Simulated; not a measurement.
# I4Ca4O2, a composed functional: a self-consistent calculation at fixed positions

Program: an electronic-structure code (development build), plane waves with its own PAW datasets. The cell is a known structure type with other elements put in, then strained and with its atoms displaced. It was generated, and needn't be a real material.

## Input

Lengths are in Å, energies in eV and positions fractional. Keys for the starting density, mixing and convergence are left out.

```yaml
crystal:
  lattice:
    - [0.055463, 0.039087, 6.33303]
    - [7.209742, -0.052936, 0.063493]
    - [3.530879, 6.485427, -3.095665]
  atoms:
    - { symbol: I, position: [0.838464, 0.297798, 0.693604] }
    - { symbol: I, position: [0.15208, 0.697252, 0.299635] }
    - { symbol: I, position: [0.649051, 0.990159, 0.298451] }
    - { symbol: I, position: [0.346457, 0.003941, 0.697416] }
    - { symbol: Ca, position: [0.581042, 0.592287, 0.175812] }
    - { symbol: Ca, position: [0.406393, 0.42126, 0.815821] }
    - { symbol: Ca, position: [0.912451, 0.7625, 0.82584] }
    - { symbol: Ca, position: [0.089128, 0.241893, 0.175695] }
    - { symbol: O, position: [0.251827, 0.501679, 0.995802] }
    - { symbol: O, position: [0.742881, 0.502483, 0.995907] }
kpoints:
  mp_grid: { grid: [3, 3, 3], shift: [0.0, 0.0, 0.0] }
magnetization:
  spin_polarized: false
scf:
  occupations: { method: fermi_dirac, width: 0.0845 }
  lower_state_search: "off"
hamiltonian:
  pseudopotentials: { kind: paw }
  xc: { exchange: r2scan, correlation: pbe }
basis:
  ecutwfc: 500
```

## Result

- Free energy: -38552.5689 eV per cell, -3855.2569 eV per atom (its zero depends on the PAW datasets)
- Energy extrapolated to zero smearing: -38552.5689 eV per cell
- Valence electrons: 120
- k-points at the start of the run: 14
- Spin: not polarised

Electrons near each atom are the smooth valence density's integral over a sphere (radii in Å: I 1.40, Ca 1.40, O 0.95). The spheres may overlap, only waves up to 11 Å⁻¹ are summed, and the values aren't ionic charges.

| Atom | Electrons |
|---|---|
| I 1 | 15.15 |
| I 2 | 15.16 |
| I 3 | 15.15 |
| I 4 | 15.15 |
| Ca 5 | 8.38 |
| Ca 6 | 8.41 |
| Ca 7 | 8.37 |
| Ca 8 | 8.36 |
| O 9 | 5.69 |
| O 10 | 5.68 |

Long-wave Fourier components of the smooth valence density, as its integral over the cell times exp(-iG·r), in electrons:

| h k l | d, Å | Re | Im |
|---|---|---|---|
| 0 0 1 | 6.530 | 7.34 | 0.14 |
| 0 1 0 | 6.350 | -4.42 | 1.16 |
| 0 1 1 | 6.272 | -2.68 | 0.93 |
| 1 0 0 | 5.726 | -1.24 | -0.35 |
| 1 0 -1 | 5.670 | 0.42 | -0.05 |
| 1 1 0 | 4.800 | 0.34 | 0.32 |
| 1 -1 -1 | 4.716 | -1.65 | 0.44 |
| 1 1 -1 | 3.868 | -15.6 | -1.33 |
| 1 1 1 | 3.867 | 15.2 | 2.08 |
| 1 -1 0 | 3.858 | -15.7 | 0.90 |
| 1 -1 -2 | 3.790 | 15.9 | -1.60 |
| 0 1 -1 | 3.751 | -37.2 | 1.13 |
| 0 1 2 | 3.703 | -37.4 | -1.39 |
| 1 0 1 | 3.608 | -0.26 | -0.45 |

This state isn't known to be the ground state.
